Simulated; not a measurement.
# Ni3B6Yb2, PBE: a self-consistent calculation at fixed positions

Program: an electronic-structure code (development build), plane waves with its own PAW datasets. The cell is strained, with displaced atoms. It was generated, and needn't be a real material.

## Input

Lengths are in Å, energies in eV and positions fractional. Keys for the starting density, mixing and convergence are left out.

```yaml
crystal:
  lattice:
    - [3.76135, 4.2711, -0.051018]
    - [3.689379, -4.207301, 0.049961]
    - [0.000477, 0.040408, -3.328156]
  atoms:
    - { symbol: Ni, position: [0.246892, 0.236298, 0.040588] }
    - { symbol: Ni, position: [0.759508, 0.737337, 0.983085] }
    - { symbol: B, position: [0.385182, 0.084683, 0.535609] }
    - { symbol: B, position: [0.609622, 0.941109, 0.492162] }
    - { symbol: B, position: [0.070467, 0.3837, 0.512003] }
    - { symbol: B, position: [0.910337, 0.590896, 0.506044] }
    - { symbol: B, position: [0.388698, 0.355621, 0.494762] }
    - { symbol: B, position: [0.647238, 0.628392, 0.513224] }
    - { symbol: Yb, position: [0.285783, 0.722046, 0.996633] }
    - { symbol: Yb, position: [0.699421, 0.27608, 0.995626] }
    - { symbol: Ni, position: [0.989161, 0.000913, 0.494466] }
kpoints:
  mp_grid: { grid: [3, 3, 5], shift: [0.5, 0.5, 0.5] }
magnetization:
  spin_polarized: false
scf:
  occupations: { method: fermi_dirac }
  lower_state_search: "off"
hamiltonian:
  pseudopotentials: { kind: paw }
  xc: pbe
basis:
  ecutwfc: 420
```

## Result

- Free energy: -46046.7519 eV per cell, -4186.0684 eV per atom (its zero depends on the PAW datasets)
- Energy extrapolated to zero smearing: -46046.6037 eV per cell
- Valence electrons: 120
- k-points at the start of the run: 23
- Spin: not polarised

Electrons near each atom are the smooth valence density's integral over a sphere (radii in Å: Ni 1.38, B 1.15, Yb 1.40). The spheres may overlap, only waves up to 11 Å⁻¹ are summed, and the values aren't ionic charges.

| Atom | Electrons |
|---|---|
| Ni 1 | 18.82 |
| Ni 2 | 18.84 |
| B 3 | 3.70 |
| B 4 | 3.32 |
| B 5 | 3.32 |
| B 6 | 3.66 |
| B 7 | 3.74 |
| B 8 | 3.85 |
| Yb 9 | 22.31 |
| Yb 10 | 22.53 |
| Ni 11 | 18.08 |

Long-wave Fourier components of the smooth valence density, as its integral over the cell times exp(-iG·r), in electrons:

| h k l | d, Å | Re | Im |
|---|---|---|---|
| 1 0 0 | 5.644 | 3.63 | 1.17 |
| 0 1 0 | 5.549 | 6.76 | -0.99 |
| 1 -1 0 | 4.238 | 11.8 | -4.34 |
| 1 1 0 | 3.725 | 14.2 | 0.72 |
| 0 0 1 | 3.327 | 38.8 | -1.16 |
| 1 0 1 | 2.887 | -24.1 | -2.09 |
| 0 1 -1 | 2.874 | -12.6 | 1.85 |
| 1 0 -1 | 2.846 | -14.5 | -0.59 |
| 0 1 1 | 2.834 | -21.6 | -0.08 |
| 2 0 0 | 2.822 | -38.4 | 0.65 |
| 0 2 0 | 2.774 | -40.2 | -5.10 |
| 2 -1 0 | 2.657 | 32.2 | 3.76 |
| 1 -1 1 | 2.648 | -15.1 | -7.15 |
| 1 -2 0 | 2.627 | 27.2 | 2.14 |

This state isn't known to be the ground state.
